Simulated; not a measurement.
# H4C4, a composed functional: a self-consistent calculation at fixed positions

Program: an electronic-structure code (development build), plane waves with its own PAW datasets. The cell is disordered. It was generated, and needn't be a real material.

## Input

Lengths are in Å, energies in eV and positions fractional. Keys for the starting density, mixing and convergence are left out.

```yaml
crystal:
  lattice:
    - [3.416129, -0.192455, 0.102616]
    - [-0.597675, 4.165806, -0.037683]
    - [-0.608123, -0.028873, 3.825648]
  atoms:
    - { symbol: H, position: [0.509192, 0.690519, 0.69149] }
    - { symbol: H, position: [0.004397, 0.28914, 0.820997] }
    - { symbol: H, position: [0.320788, 0.780852, 0.350664] }
    - { symbol: H, position: [0.427597, 0.316295, 0.781534] }
    - { symbol: C, position: [0.636314, 0.012584, 0.046307] }
    - { symbol: C, position: [0.051251, 0.862341, 0.711763] }
    - { symbol: C, position: [0.238778, 0.246887, 0.319665] }
    - { symbol: C, position: [0.7956, 0.540945, 0.126978] }
kpoints:
  mp_grid: { grid: [5, 5, 5], shift: [0.5, 0.5, 0.0] }
magnetization:
  spin_polarized: false
scf:
  occupations: { method: fermi_dirac }
  lower_state_search: "off"
hamiltonian:
  pseudopotentials: { kind: paw }
  xc: { exchange: b88, correlation: pbe }
basis:
  ecutwfc: 420
```

## Result

- Free energy: -1048.3033 eV per cell, -131.0379 eV per atom (its zero depends on the PAW datasets)
- Energy extrapolated to zero smearing: -1048.2637 eV per cell
- Valence electrons: 20
- k-points at the start of the run: 63
- Spin: not polarised

Electrons near each atom are the smooth valence density's integral over a sphere (radii in Å: H 0.66, C 1.06). The spheres may overlap, only waves up to 11 Å⁻¹ are summed, and the values aren't ionic charges.

| Atom | Electrons |
|---|---|
| H 1 | 0.50 |
| H 2 | 0.49 |
| H 3 | 0.48 |
| H 4 | 0.51 |
| C 5 | 3.22 |
| C 6 | 3.16 |
| C 7 | 3.13 |
| C 8 | 3.17 |

Long-wave Fourier components of the smooth valence density, as the integral over the cell of the density times exp(-iG·r), in electrons:

| h k l | d, Å | Re | Im |
|---|---|---|---|
| 0 1 0 | 4.125 | 1.39 | -0.12 |
| 0 0 1 | 3.842 | 2.46 | -1.16 |
| 1 0 0 | 3.328 | 0.72 | 0.15 |
| 1 -1 0 | 2.885 | 1.31 | -1.61 |
| 0 1 -1 | 2.839 | 2.22 | -1.58 |
| 0 1 1 | 2.784 | -1.86 | 1.28 |
| 1 0 -1 | 2.692 | -1.28 | 2.45 |
| 1 -1 -1 | 2.423 | -2.02 | -0.07 |
| 1 1 0 | 2.370 | -1.57 | -0.03 |
| 1 0 1 | 2.370 | -0.33 | 4.08 |
| 1 -1 1 | 2.206 | -1.21 | 0.43 |
| 1 1 -1 | 2.116 | -0.06 | -2.26 |
| 0 2 0 | 2.062 | -0.28 | 0.64 |
| 1 -2 0 | 1.933 | -1.41 | 1.98 |

This state isn't known to be the ground state.
